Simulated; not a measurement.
# NSiCH5, PBE: a self-consistent calculation at fixed positions

Program: an electronic-structure code (development build), plane waves with its own PAW datasets. The system is an isolated atom, molecule or cluster in a periodic box.

## Input

Lengths are in Å, energies in eV and positions fractional. Keys for the starting density, mixing and convergence are left out.

```yaml
crystal:
  lattice:
    - [12.311289, 0.0, 0.0]
    - [0.0, 12.448625, 0.0]
    - [0.0, 0.0, 10.313908]
  atoms:
    - { symbol: "N", position: [0.408034224, 0.412324799, 0.55337731] }
    - { symbol: Si, position: [0.54432765, 0.454254135, 0.51150194] }
    - { symbol: C, position: [0.563119314, 0.597090097, 0.468556778] }
    - { symbol: H, position: [0.363146919, 0.475566587, 0.566526445] }
    - { symbol: H, position: [0.387615435, 0.359140589, 0.480528455] }
    - { symbol: H, position: [0.627285517, 0.385582799, 0.497913952] }
    - { symbol: H, position: [0.636853081, 0.607220997, 0.433473555] }
    - { symbol: H, position: [0.497860053, 0.640859411, 0.471392216] }
kpoints:
  mp_grid: { grid: [1, 1, 1], shift: [0.0, 0.0, 0.0] }
magnetization:
  spin_polarized: false
scf:
  occupations: { method: gaussian, width: 0.0632 }
  lower_state_search: "off"
hamiltonian:
  pseudopotentials: { kind: paw }
  xc: pbe
basis:
  ecutwfc: 420
```

## Result

- Free energy: -1348.3401 eV per cell, -168.5425 eV per atom (its zero depends on the PAW datasets)
- Energy extrapolated to zero smearing: -1348.3401 eV per cell
- Valence electrons: 18
- k-points at the start of the run: 1
- Spin: not polarised

Electrons near each atom are the smooth valence density's integral over a sphere (radii in Å: N 1.02, Si 1.40, C 1.06, H 0.66). The spheres may overlap, only waves up to 11 Å⁻¹ are summed, and the values aren't ionic charges.

| Atom | Electrons |
|---|---|
| N 1 | 5.36 |
| Si 2 | 4.18 |
| C 3 | 4.38 |
| H 4 | 1.04 |
| H 5 | 0.92 |
| H 6 | 0.80 |
| H 7 | 1.00 |
| H 8 | 1.02 |

Long-wave Fourier components of the smooth valence density, as its integral over the cell times exp(-iG·r), in electrons:

| h k l | d, Å | Re | Im |
|---|---|---|---|
| 0 1 0 | 12.449 | -14.6 | -1.45 |
| 1 0 0 | 12.311 | -14.9 | -0.01 |
| 0 0 1 | 10.314 | -16.4 | 0.87 |
| 1 1 0 | 8.754 | 9.52 | 0.99 |
| 1 -1 0 | 8.754 | 14.7 | -0.80 |
| 0 1 1 | 7.942 | 15.0 | 0.45 |
| 0 1 -1 | 7.942 | 11.6 | 2.13 |
| 1 0 1 | 7.906 | 15.2 | -0.67 |
| 1 0 -1 | 7.906 | 12.0 | 0.60 |
| 1 1 1 | 6.674 | -11.4 | -0.40 |
| 1 1 -1 | 6.674 | -5.97 | -1.26 |
| 1 -1 1 | 6.674 | -13.3 | 1.53 |
| 1 -1 -1 | 6.674 | -13.5 | -0.08 |
| 0 2 0 | 6.224 | 6.58 | 2.49 |

This state isn't known to be the ground state.
